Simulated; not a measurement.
# BeAu3, a composed functional: a self-consistent calculation at fixed positions

Program: an electronic-structure code (development build), plane waves with its own PAW datasets. The system is an isolated atom, molecule or cluster in a periodic box.

## Input

Lengths are in Å, energies in eV and positions fractional. Keys for the starting density, mixing and convergence are left out.

```yaml
crystal:
  lattice:
    - [13.309729, 0.0, 0.0]
    - [0.0, 13.363375, 0.0]
    - [0.0, 0.0, 15.136615]
  atoms:
    - { symbol: Be, position: [0.482016632, 0.426115575, 0.462263236] }
    - { symbol: Au, position: [0.427833064, 0.563037377, 0.376196531] }
    - { symbol: Au, position: [0.572166936, 0.573884425, 0.513108423] }
    - { symbol: Au, position: [0.441091078, 0.457746013, 0.623803469] }
kpoints:
  mp_grid: { grid: [1, 1, 1], shift: [0.0, 0.0, 0.0] }
magnetization:
  spin_polarized: false
scf:
  occupations: { method: fermi_dirac }
  lower_state_search: "off"
hamiltonian:
  pseudopotentials: { kind: paw }
  xc:
    exchange: { pbe: { weight: 1.0, kappa: 0.923, mu: 0.221 } }
    correlation: pbesol
total_charge: 1
basis:
  ecutwfc: 420
```

## Result

- Free energy: -39595.6195 eV per cell, -9898.9049 eV per atom (its zero depends on the PAW datasets)
- Energy extrapolated to zero smearing: -39595.6042 eV per cell
- Valence electrons: 58
- k-points at the start of the run: 1
- Spin: not polarised

Electrons near each atom are the smooth valence density's integral over a sphere (radii in Å: Be 1.31, Au 1.40). The spheres may overlap, only waves up to 11 Å⁻¹ are summed, and the values aren't ionic charges.

| Atom | Electrons |
|---|---|
| Be 1 | 1.30 |
| Au 2 | 17.62 |
| Au 3 | 17.57 |
| Au 4 | 17.58 |

Long-wave Fourier components of the smooth valence density, as its integral over the cell times exp(-iG·r), in electrons:

| h k l | d, Å | Re | Im |
|---|---|---|---|
| 0 0 1 | 15.137 | -46.1 | 1.17 |
| 0 1 0 | 13.363 | -52.4 | 9.75 |
| 1 0 0 | 13.310 | -51.6 | -6.83 |
| 0 1 1 | 10.018 | 49.0 | -10.5 |
| 0 1 -1 | 10.018 | 34.2 | -7.44 |
| 1 0 1 | 9.995 | 39.4 | 1.24 |
| 1 0 -1 | 9.995 | 42.6 | 4.09 |
| 1 1 0 | 9.430 | 44.4 | -1.78 |
| 1 -1 0 | 9.430 | 48.8 | 15.0 |
| 1 1 1 | 8.004 | -39.8 | 3.24 |
| 1 1 -1 | 8.004 | -29.1 | 6.68 |
| 1 -1 1 | 8.004 | -31.6 | -5.40 |
| 1 -1 -1 | 8.004 | -47.3 | -15.6 |
| 0 0 2 | 7.568 | 19.0 | -2.35 |

This state isn't known to be the ground state.
